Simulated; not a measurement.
# Si2Se6Li4, a composed functional: a self-consistent calculation at fixed positions

Program: an electronic-structure code (development build), plane waves with its own PAW datasets. The cell is a slab in vacuum. It was generated, and needn't be a real material.

## Input

Lengths are in Å, energies in eV and positions fractional. Keys for the starting density, mixing and convergence are left out.

```yaml
crystal:
  lattice:
    - [7.164843, 0.0, 0.0]
    - [-0.028011, -7.756252, 0.0]
    - [0.0, 0.0, 20.78062648]
  atoms:
    - { symbol: Si, position: [0.131582, 0.91746, 0.40903483] }
    - { symbol: Si, position: [0.300728, 0.364546, 0.41138271] }
    - { symbol: Se, position: [0.772557, 0.07018, 0.59076556] }
    - { symbol: Se, position: [0.57902, 0.62604, 0.59096517] }
    - { symbol: Se, position: [0.244209, 0.931226, 0.49780768] }
    - { symbol: Se, position: [0.041676, 0.480743, 0.51460148] }
    - { symbol: Se, position: [0.801428, 0.819199, 0.41718118] }
    - { symbol: Se, position: [0.543148, 0.332706, 0.41735257] }
    - { symbol: Li, position: [0.073307, 0.157767, 0.57290898] }
    - { symbol: Li, position: [0.245828, 0.686467, 0.5645286] }
    - { symbol: Li, position: [0.587059, 0.037762, 0.48760598] }
    - { symbol: Li, position: [0.79747, 0.553964, 0.49556098] }
kpoints:
  mp_grid: { grid: [3, 3, 1], shift: [0.5, 0.5, 0.0] }
magnetization:
  spin_polarized: false
scf:
  occupations: { method: fermi_dirac, width: 0.0656 }
  lower_state_search: "off"
hamiltonian:
  pseudopotentials: { kind: paw }
  xc: { exchange: rpw86, correlation: lyp }
efield:
  axis: 3
  dipole_correction: true
basis:
  ecutwfc: 420
```

## Result

- Free energy: -35136.7536 eV per cell, -2928.0628 eV per atom (its zero depends on the PAW datasets)
- Energy extrapolated to zero smearing: -35136.6584 eV per cell
- Valence electrons: 116
- k-points at the start of the run: 5
- Spin: not polarised

Electrons near each atom are the smooth valence density's integral over a sphere (radii in Å: Si 1.40, Se 1.40, Li 1.40). The spheres may overlap, only waves up to 11 Å⁻¹ are summed, and the values aren't ionic charges.

| Atom | Electrons |
|---|---|
| Si 1 | 3.40 |
| Si 2 | 4.26 |
| Se 3 | 14.73 |
| Se 4 | 14.68 |
| Se 5 | 15.33 |
| Se 6 | 15.02 |
| Se 7 | 14.85 |
| Se 8 | 15.47 |
| Li 9 | 2.67 |
| Li 10 | 2.86 |
| Li 11 | 2.64 |
| Li 12 | 3.60 |

Long-wave Fourier components of the smooth valence density, as its integral over the cell times exp(-iG·r), in electrons:

| h k l | d, Å | Re | Im |
|---|---|---|---|
| 0 0 1 | 20.781 | -104 | 0.65 |
| 0 0 2 | 10.390 | 71.1 | -1.11 |
| 0 1 0 | 7.756 | 1.76 | 9.11 |
| 0 1 1 | 7.267 | -3.39 | -8.11 |
| 0 1 -1 | 7.267 | 0.88 | -8.67 |
| 1 0 0 | 7.165 | -3.52 | 16.3 |
| 0 0 3 | 6.927 | -30.9 | 1.21 |
| 1 0 1 | 6.774 | -2.79 | -10.9 |
| 1 0 -1 | 6.774 | 4.76 | -12.1 |
| 0 1 2 | 6.215 | 3.45 | 6.45 |
| 0 1 -2 | 6.215 | -3.45 | 6.60 |
| 1 0 2 | 5.898 | 10.8 | -3.08 |
| 1 0 -2 | 5.898 | 0.45 | 0.70 |
| 1 -1 0 | 5.272 | 8.73 | -3.17 |

This state isn't known to be the ground state.
